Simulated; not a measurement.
# Nb2Cu4Se8Na2, PBE: a self-consistent calculation at fixed positions

Program: an electronic-structure code (development build), plane waves with its own PAW datasets. The cell is a known structure type with other elements put in, then strained and with its atoms displaced. It was generated, and needn't be a real material.

## Input

Lengths are in Å, energies in eV and positions fractional. Keys for the starting density, mixing and convergence are left out.

```yaml
crystal:
  lattice:
    - [-7.659726, -0.07873, -0.000947]
    - [0.000706, -0.075039, 5.666887]
    - [0.097692, 9.398949, 2.709015]
  atoms:
    - { symbol: Nb, position: [0.745085, 0.857164, 0.77471] }
    - { symbol: Nb, position: [0.253416, 0.638938, 0.224201] }
    - { symbol: Cu, position: [0.752796, 0.35576, 0.789038] }
    - { symbol: Cu, position: [0.255051, 0.151051, 0.210688] }
    - { symbol: Cu, position: [0.498754, 0.743372, 0.997486] }
    - { symbol: Cu, position: [0.011137, 0.703593, 0.011129] }
    - { symbol: Se, position: [0.748293, 0.001608, 0.988906] }
    - { symbol: Se, position: [0.261301, 0.988283, 0.016235] }
    - { symbol: Se, position: [0.50015, 0.613393, 0.789249] }
    - { symbol: Se, position: [0.509646, 0.415883, 0.214284] }
    - { symbol: Se, position: [0.00268, 0.597626, 0.785088] }
    - { symbol: Se, position: [0.010496, 0.414649, 0.207955] }
    - { symbol: Se, position: [0.756593, 0.209652, 0.589107] }
    - { symbol: Se, position: [0.255759, 0.814209, 0.418884] }
    - { symbol: Na, position: [0.7408, 0.819988, 0.355741] }
    - { symbol: Na, position: [0.245359, 0.197432, 0.631259] }
kpoints:
  mp_grid: { grid: [3, 4, 2], shift: [0.5, 0.5, 0.0] }
magnetization:
  spin_polarized: false
scf:
  occupations: { method: fermi_dirac }
  lower_state_search: "off"
hamiltonian:
  pseudopotentials: { kind: paw }
  xc: pbe
basis:
  ecutwfc: 420
```

## Result

- Free energy: -82339.8561 eV per cell, -5146.2410 eV per atom (its zero depends on the PAW datasets)
- Energy extrapolated to zero smearing: -82339.8557 eV per cell
- Valence electrons: 248
- k-points at the start of the run: 12
- Spin: not polarised

Electrons near each atom are the smooth valence density's integral over a sphere (radii in Å: Nb 1.40, Cu 1.40, Se 1.40, Na 1.40). The spheres may overlap, only waves up to 11 Å⁻¹ are summed, and the values aren't ionic charges.

| Atom | Electrons |
|---|---|
| Nb 1 | 11.68 |
| Nb 2 | 11.78 |
| Cu 3 | 18.85 |
| Cu 4 | 18.79 |
| Cu 5 | 18.84 |
| Cu 6 | 18.82 |
| Se 7 | 15.18 |
| Se 8 | 15.25 |
| Se 9 | 15.26 |
| Se 10 | 15.20 |
| Se 11 | 15.15 |
| Se 12 | 15.42 |
| Se 13 | 15.21 |
| Se 14 | 15.15 |
| Na 15 | 8.05 |
| Na 16 | 8.07 |

Long-wave Fourier components of the smooth valence density, as its integral over the cell times exp(-iG·r), in electrons:

| h k l | d, Å | Re | Im |
|---|---|---|---|
| 0 0 1 | 9.432 | 57.1 | -1.18 |
| 1 0 0 | 7.659 | -2.30 | -1.72 |
| 1 0 -1 | 6.006 | 59.2 | -1.31 |
| 1 0 1 | 5.886 | -61.2 | 0.09 |
| 0 1 0 | 5.466 | -9.95 | 25.2 |
| 0 1 1 | 5.387 | -6.24 | 25.0 |
| 0 0 2 | 4.716 | -25.2 | -4.22 |
| 1 1 0 | 4.460 | 6.63 | -12.2 |
| 1 -1 0 | 4.438 | -19.8 | -4.91 |
| 1 -1 -1 | 4.420 | 9.49 | 12.2 |
| 1 1 1 | 4.393 | -14.6 | 10.7 |
| 0 1 -1 | 4.266 | 4.42 | 37.5 |
| 0 1 2 | 4.155 | 15.3 | 37.0 |
| 1 0 -2 | 4.053 | 16.9 | 2.02 |

This state isn't known to be the ground state.
